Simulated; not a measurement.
# Pd5Sr, r2SCAN: a self-consistent calculation at fixed positions

Program: an electronic-structure code (development build), plane waves with its own PAW datasets. The cell matches entry 1523822 of the Crystallography Open Database, at 0.983 times its volume per atom.

## Input

Lengths are in Å, energies in eV and positions fractional. Keys for the starting density, mixing and convergence are left out.

```yaml
crystal:
  lattice:
    - [2.690134, 4.659446, 0.0]
    - [-2.690134, 4.659446, 0.0]
    - [0.0, 0.0, 4.39092]
  atoms:
    - { symbol: Pd, position: [0.3333, 0.3334, 0.0] }
    - { symbol: Pd, position: [0.6666, 0.6667, 0.0] }
    - { symbol: Pd, position: [0.5, 0.5, 0.5] }
    - { symbol: Pd, position: [0.5, 0.0, 0.5] }
    - { symbol: Pd, position: [0.0, 0.5, 0.5] }
    - { symbol: Sr, position: [0.0, 0.0, 0.0] }
kpoints:
  mp_grid: { grid: [4, 4, 4], shift: [0.0, 0.0, 0.5] }
magnetization:
  spin_polarized: false
scf:
  occupations: { method: methfessel_paxton, width: 0.0646 }
  lower_state_search: "off"
hamiltonian:
  pseudopotentials: { kind: paw }
  xc: r2scan
basis:
  ecutwfc: 500
```

## Result

- Free energy: -38486.0388 eV per cell, -6414.3398 eV per atom (its zero depends on the PAW datasets)
- Energy extrapolated to zero smearing: -38486.0368 eV per cell
- Valence electrons: 100
- k-points at the start of the run: 14
- Spin: not polarised

Electrons near each atom are the smooth valence density's integral over a sphere (radii in Å: Pd 1.40, Sr 1.40). The spheres may overlap, only waves up to 11 Å⁻¹ are summed, and the values aren't ionic charges.

| Atom | Electrons |
|---|---|
| Pd 1 | 17.38 |
| Pd 2 | 17.38 |
| Pd 3 | 17.40 |
| Pd 4 | 17.40 |
| Pd 5 | 17.40 |
| Sr 6 | 8.07 |

Long-wave Fourier components of the smooth valence density, as its integral over the cell times exp(-iG·r), in electrons:

| h k l | d, Å | Re | Im |
|---|---|---|---|
| 0 1 0 | 4.659 | -23.0 | 0.00 |
| 1 0 0 | 4.659 | -23.0 | 0.00 |
| 1 1 0 | 4.659 | -22.9 | 0.00 |
| 0 0 1 | 4.391 | -7.90 | 0.00 |
| 0 1 1 | 3.196 | 4.92 | 0.00 |
| 0 1 -1 | 3.196 | 4.92 | 0.00 |
| 1 0 1 | 3.196 | 4.92 | 0.00 |
| 1 0 -1 | 3.196 | 4.92 | 0.00 |
| 1 1 1 | 3.196 | 4.93 | 0.00 |
| 1 1 -1 | 3.196 | 4.93 | 0.00 |
| 1 -1 0 | 2.690 | 14.5 | 0.01 |
| 1 2 0 | 2.690 | 14.5 | -0.01 |
| 2 1 0 | 2.690 | 14.5 | 0.01 |
| 0 2 0 | 2.330 | 21.3 | 0.01 |

This state isn't known to be the ground state.
